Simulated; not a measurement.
# I4Ba4H4, PBE: a self-consistent calculation at fixed positions

Program: an electronic-structure code (development build), plane waves with its own PAW datasets. The cell is a slab in vacuum. It was generated, and needn't be a real material.

## Input

Lengths are in Å, energies in eV and positions fractional. Keys for the starting density, mixing and convergence are left out.

```yaml
crystal:
  lattice:
    - [4.593383, 0.0, 0.0]
    - [-0.102225, -7.442519, 0.0]
    - [0.0, 0.0, 19.412464]
  atoms:
    - { symbol: I, position: [0.720048, 0.660016, 0.182987] }
    - { symbol: I, position: [0.696843, 0.617109, 0.414817] }
    - { symbol: I, position: [0.291945, 0.341352, 0.058573] }
    - { symbol: I, position: [0.20293, 0.336822, 0.302483] }
    - { symbol: Ba, position: [0.697287, 0.169366, 0.191475] }
    - { symbol: Ba, position: [0.792968, 0.110393, 0.415003] }
    - { symbol: Ba, position: [0.315636, 0.812701, 0.062435] }
    - { symbol: Ba, position: [0.207582, 0.803749, 0.304871] }
    - { symbol: H, position: [0.744109, 0.976418, 0.062151] }
    - { symbol: H, position: [0.689203, 0.960438, 0.318004] }
    - { symbol: H, position: [0.250544, 0.9626, 0.16779] }
    - { symbol: H, position: [0.242938, 0.026945, 0.406511] }
kpoints:
  mp_grid: { grid: [4, 3, 1], shift: [0.0, 0.5, 0.0] }
magnetization:
  spin_polarized: false
scf:
  occupations: { method: fermi_dirac }
  lower_state_search: "off"
hamiltonian:
  pseudopotentials: { kind: paw }
  xc: pbe
basis:
  ecutwfc: 420
```

## Result

- Free energy: -53925.1083 eV per cell, -4493.7590 eV per atom (its zero depends on the PAW datasets)
- Energy extrapolated to zero smearing: -53925.1083 eV per cell
- Valence electrons: 112
- k-points at the start of the run: 7
- Spin: not polarised

Electrons near each atom are the smooth valence density's integral over a sphere (radii in Å: I 1.40, Ba 1.40, H 0.66). The spheres may overlap, only waves up to 11 Å⁻¹ are summed, and the values aren't ionic charges.

| Atom | Electrons |
|---|---|
| I 1 | 15.18 |
| I 2 | 15.14 |
| I 3 | 15.12 |
| I 4 | 15.18 |
| Ba 5 | 7.35 |
| Ba 6 | 7.43 |
| Ba 7 | 7.39 |
| Ba 8 | 7.39 |
| H 9 | 0.63 |
| H 10 | 0.68 |
| H 11 | 0.65 |
| H 12 | 0.69 |

Long-wave Fourier components of the smooth valence density, as the integral over the cell of the density times exp(-iG·r), in electrons:

| h k l | d, Å | Re | Im |
|---|---|---|---|
| 0 0 1 | 19.413 | 3.71 | -75.3 |
| 0 0 2 | 9.706 | -6.66 | 2.45 |
| 0 1 0 | 7.442 | -16.5 | 0.52 |
| 0 1 1 | 6.949 | 0.85 | 5.37 |
| 0 1 -1 | 6.949 | -1.72 | -16.1 |
| 0 0 3 | 6.471 | 9.05 | -24.9 |
| 0 1 2 | 5.906 | 0.67 | -1.96 |
| 0 1 -2 | 5.906 | -0.42 | -0.36 |
| 0 1 3 | 4.883 | 0.70 | -9.51 |
| 0 1 -3 | 4.883 | -4.47 | -18.3 |
| 0 0 4 | 4.853 | -7.15 | -3.10 |
| 1 0 0 | 4.593 | -8.02 | 0.16 |
| 1 0 1 | 4.470 | -4.18 | -15.3 |
| 1 0 -1 | 4.470 | -8.40 | -21.0 |

This state isn't known to be the ground state.
